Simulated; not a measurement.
# Ru2Pr2Ga2, PBE: a self-consistent calculation at fixed positions

Program: an electronic-structure code (development build), plane waves with its own PAW datasets. The cell is a known structure type with other elements put in, at an estimated volume. It was generated, and needn't be a real material.

## Input

Lengths are in Å, energies in eV and positions fractional. Keys for the starting density, mixing and convergence are left out.

```yaml
crystal:
  lattice:
    - [4.19233802, 0.0, 0.0]
    - [0.0, 4.19233802, 0.0]
    - [0.0, 0.0, 6.88055488]
  atoms:
    - { symbol: Ru, position: [0.75, 0.25, 0.0], spin: 3.0 }
    - { symbol: Ru, position: [0.25, 0.75, 0.0], spin: 3.0 }
    - { symbol: Pr, position: [0.25, 0.25, 0.676], spin: 0.0 }
    - { symbol: Pr, position: [0.75, 0.75, 0.324], spin: 0.0 }
    - { symbol: Ga, position: [0.25, 0.25, 0.173] }
    - { symbol: Ga, position: [0.75, 0.75, 0.827] }
kpoints:
  mp_grid: { grid: [4, 4, 3], shift: [0.5, 0.5, 0.0] }
magnetization:
  spin_polarized: true
scf:
  occupations: { method: fermi_dirac, width: 0.011 }
  lower_state_search: "off"
hamiltonian:
  pseudopotentials: { kind: paw }
  xc: pbe
basis:
  ecutwfc: 420
```

## Result

- Free energy: -33194.5625 eV per cell, -5532.4271 eV per atom (its zero depends on the PAW datasets)
- Valence electrons: 84
- Spin: collinear
- Total spin moment of the cell: about -4.7 μB

Electrons near each atom are the smooth valence density's integral over a sphere (radii in Å: Ru 1.40, Pr 1.40, Ga 1.40). The spheres may overlap, only waves up to 11 Å⁻¹ are summed, and the values aren't ionic charges. The spin moments are the program's own, from other spheres that don't overlap.

| Atom | Electrons | Spin moment, μB |
|---|---|---|
| Ru 1 | 15.48 | 0.22 |
| Ru 2 | 15.48 | 0.22 |
| Pr 3 | 10.51 | -2.18 |
| Pr 4 | 10.51 | -2.18 |
| Ga 5 | 12.72 | 0.01 |
| Ga 6 | 12.72 | 0.01 |

Long-wave Fourier components of the smooth valence density, as its integral over the cell times exp(-iG·r), in electrons:

| h k l | d, Å | Re | Im |
|---|---|---|---|
| 0 0 1 | 6.881 | 30.5 | 0.00 |
| 0 1 1 | 3.580 | -5.12 | 0.00 |
| 0 1 -1 | 3.580 | 5.12 | 0.00 |
| 1 0 1 | 3.580 | -5.12 | 0.00 |
| 1 0 -1 | 3.580 | 5.12 | 0.00 |
| 0 0 2 | 3.440 | 2.37 | 0.00 |
| 1 1 0 | 2.964 | -10.0 | 0.00 |
| 1 -1 0 | 2.964 | 10.0 | 0.00 |
| 1 1 1 | 2.723 | 13.9 | 0.00 |
| 1 1 -1 | 2.723 | 13.9 | 0.00 |
| 1 -1 1 | 2.723 | -13.9 | 0.00 |
| 1 -1 -1 | 2.723 | -13.9 | 0.00 |
| 0 1 2 | 2.659 | -21.3 | 0.00 |
| 0 1 -2 | 2.659 | 21.3 | 0.00 |

This state isn't known to be the ground state. An open f shell has many self-consistent states, and a run often ends in a higher one.
